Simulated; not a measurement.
# Ir2, HSE06: a self-consistent calculation at fixed positions

Program: an electronic-structure code (development build), plane waves with its own PAW datasets. The cell is a known structure type with other elements put in, at an estimated volume. It was generated, and needn't be a real material.

## Input

Lengths are in Å, energies in eV and positions fractional. Keys for the starting density, mixing and convergence are left out.

```yaml
crystal:
  lattice:
    - [2.737787, 0.0, 0.0]
    - [-1.368894, 2.370997, 0.0]
    - [0.0, 0.0, 4.323012]
  atoms:
    - { symbol: Ir, position: [0.3333, 0.6667, 0.25] }
    - { symbol: Ir, position: [0.6666, 0.3333, 0.75] }
kpoints:
  mp_grid: { grid: [5, 5, 3], shift: [0, 0, 0] }
magnetization:
  spin_polarized: false
scf:
  occupations: { method: fermi_dirac, width: 0.0714 }
hamiltonian:
  pseudopotentials: { kind: paw }
  xc: hse06
basis:
  ecutwfc: 420
```

## Result

The hybrid ran on the mesh above. Its free energy and density were then corrected to a 7×7×4 mesh, by adding the change that a PBE run showed between the two meshes.

- Free energy: -23873.6787 eV per cell, -11936.8393 eV per atom (its zero depends on the PAW datasets)
- Valence electrons: 34
- k-points at the start of the run: 18
- Spin: not polarised

Electrons near each atom are the smooth valence density's integral over a sphere (radii in Å: Ir 1.40). The spheres may overlap, only waves up to 11 Å⁻¹ are summed, and the values aren't ionic charges.

| Atom | Electrons |
|---|---|
| Ir 1 | 16.26 |
| Ir 2 | 16.26 |

Long-wave Fourier components of the smooth valence density, as its integral over the cell times exp(-iG·r), in electrons:

| h k l | d, Å | Re | Im |
|---|---|---|---|
| 0 1 0 | 2.371 | -7.45 | 0.00 |
| 1 -1 0 | 2.371 | -7.45 | 0.00 |
| 1 0 0 | 2.371 | -7.45 | 0.00 |
| 0 0 2 | 2.162 | -12.9 | 0.00 |
| 0 1 1 | 2.079 | 10.5 | 0.00 |
| 0 1 -1 | 2.079 | -10.5 | 0.00 |
| 1 0 1 | 2.079 | -10.5 | 0.00 |
| 1 0 -1 | 2.079 | 10.5 | 0.00 |
| 1 -1 1 | 2.079 | 10.5 | 0.00 |
| 1 -1 -1 | 2.079 | -10.5 | 0.00 |
| 0 1 2 | 1.597 | 3.43 | 0.00 |
| 0 1 -2 | 1.597 | 3.43 | 0.00 |
| 1 -1 2 | 1.597 | 3.44 | 0.00 |
| 1 -1 -2 | 1.597 | 3.44 | 0.00 |

This state isn't known to be the ground state.
